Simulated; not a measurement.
# Li16Se8, PBE: a self-consistent calculation at fixed positions

Program: an electronic-structure code (development build), plane waves with its own PAW datasets. The cell is strained, with displaced atoms. It was generated, and needn't be a real material.

## Input

Lengths are in Å, energies in eV and positions fractional. Keys for the starting density, mixing and convergence are left out.

```yaml
crystal:
  lattice:
    - [-5.835592, 0.013411, 0.044432]
    - [-2.926602, -5.811745, 2.939452]
    - [2.837737, 5.803645, 8.713293]
  atoms:
    - { symbol: Li, position: [0.838732, 0.947987, 0.180569] }
    - { symbol: Li, position: [0.930393, 0.411308, 0.698356] }
    - { symbol: Li, position: [0.349116, 0.682421, 0.938355] }
    - { symbol: Li, position: [0.591707, 0.562334, 0.305652] }
    - { symbol: Li, position: [0.3783, 0.177686, 0.419627] }
    - { symbol: Li, position: [0.112097, 0.817325, 0.577296] }
    - { symbol: Li, position: [0.604611, 0.060128, 0.835232] }
    - { symbol: Li, position: [0.115695, 0.321458, 0.084734] }
    - { symbol: Li, position: [0.600563, 0.838638, 0.560678] }
    - { symbol: Li, position: [0.790659, 0.719705, 0.94958] }
    - { symbol: Li, position: [0.632513, 0.324807, 0.068646] }
    - { symbol: Li, position: [0.328333, 0.955574, 0.174158] }
    - { symbol: Li, position: [0.070537, 0.5719, 0.308447] }
    - { symbol: Li, position: [0.861815, 0.195446, 0.421582] }
    - { symbol: Li, position: [0.372159, 0.452927, 0.689345] }
    - { symbol: Li, position: [0.13004, 0.053389, 0.809146] }
    - { symbol: Se, position: [0.006485, 0.991584, 0.022149] }
    - { symbol: Se, position: [0.997067, 0.527398, 0.494483] }
    - { symbol: Se, position: [0.510002, 0.743029, 0.760503] }
    - { symbol: Se, position: [0.729064, 0.653425, 0.105994] }
    - { symbol: Se, position: [0.506828, 0.28321, 0.256037] }
    - { symbol: Se, position: [0.306755, 0.875908, 0.407823] }
    - { symbol: Se, position: [0.721152, 0.121425, 0.634951] }
    - { symbol: Se, position: [0.242447, 0.403365, 0.885896] }
kpoints:
  mp_grid: { grid: [4, 3, 2], shift: [0.0, 0.0, 0.0] }
magnetization:
  spin_polarized: false
scf:
  occupations: { method: fermi_dirac }
  lower_state_search: "off"
hamiltonian:
  pseudopotentials: { kind: paw }
  xc: pbe
basis:
  ecutwfc: 420
```

## Result

- Free energy: -47054.2881 eV per cell, -1960.5953 eV per atom (its zero depends on the PAW datasets)
- Energy extrapolated to zero smearing: -47054.2881 eV per cell
- Valence electrons: 176
- k-points at the start of the run: 14
- Spin: not polarised

Electrons near each atom are the smooth valence density's integral over a sphere (radii in Å: Li 1.40, Se 1.40). The spheres may overlap, only waves up to 11 Å⁻¹ are summed, and the values aren't ionic charges.

| Atom | Electrons |
|---|---|
| Li 1 | 3.03 |
| Li 2 | 2.80 |
| Li 3 | 3.19 |
| Li 4 | 3.13 |
| Li 5 | 2.97 |
| Li 6 | 2.98 |
| Li 7 | 2.88 |
| Li 8 | 2.85 |
| Li 9 | 3.50 |
| Li 10 | 3.59 |
| Li 11 | 2.95 |
| Li 12 | 3.09 |
| Li 13 | 2.92 |
| Li 14 | 2.81 |
| Li 15 | 2.95 |
| Li 16 | 2.78 |
| Se 17 | 15.26 |
| Se 18 | 15.18 |
| Se 19 | 15.21 |
| Se 20 | 15.30 |
| Se 21 | 15.26 |
| Se 22 | 15.22 |
| Se 23 | 15.16 |
| Se 24 | 15.19 |

Long-wave Fourier components of the smooth valence density, as its integral over the cell times exp(-iG·r), in electrons:

| h k l | d, Å | Re | Im |
|---|---|---|---|
| 0 0 1 | 10.412 | 2.11 | 0.11 |
| 0 1 0 | 6.460 | -1.92 | 7.35 |
| 0 1 -1 | 5.816 | 1.22 | 0.55 |
| 1 0 0 | 5.225 | -9.05 | 1.50 |
| 0 1 1 | 5.212 | -5.63 | 2.12 |
| 0 0 2 | 5.206 | 7.77 | -1.18 |
| 1 1 -1 | 5.206 | 4.58 | 1.57 |
| 1 1 0 | 5.117 | -2.61 | 1.89 |
| 1 0 -1 | 5.067 | 2.15 | 2.51 |
| 1 0 1 | 4.354 | 4.55 | 1.89 |
| 0 1 -2 | 4.319 | 3.37 | 19.4 |
| 1 1 -2 | 4.301 | -9.29 | 1.36 |
| 1 1 1 | 4.154 | 1.63 | -1.52 |
| 1 0 -2 | 4.092 | -0.15 | 1.53 |

This state isn't known to be the ground state.
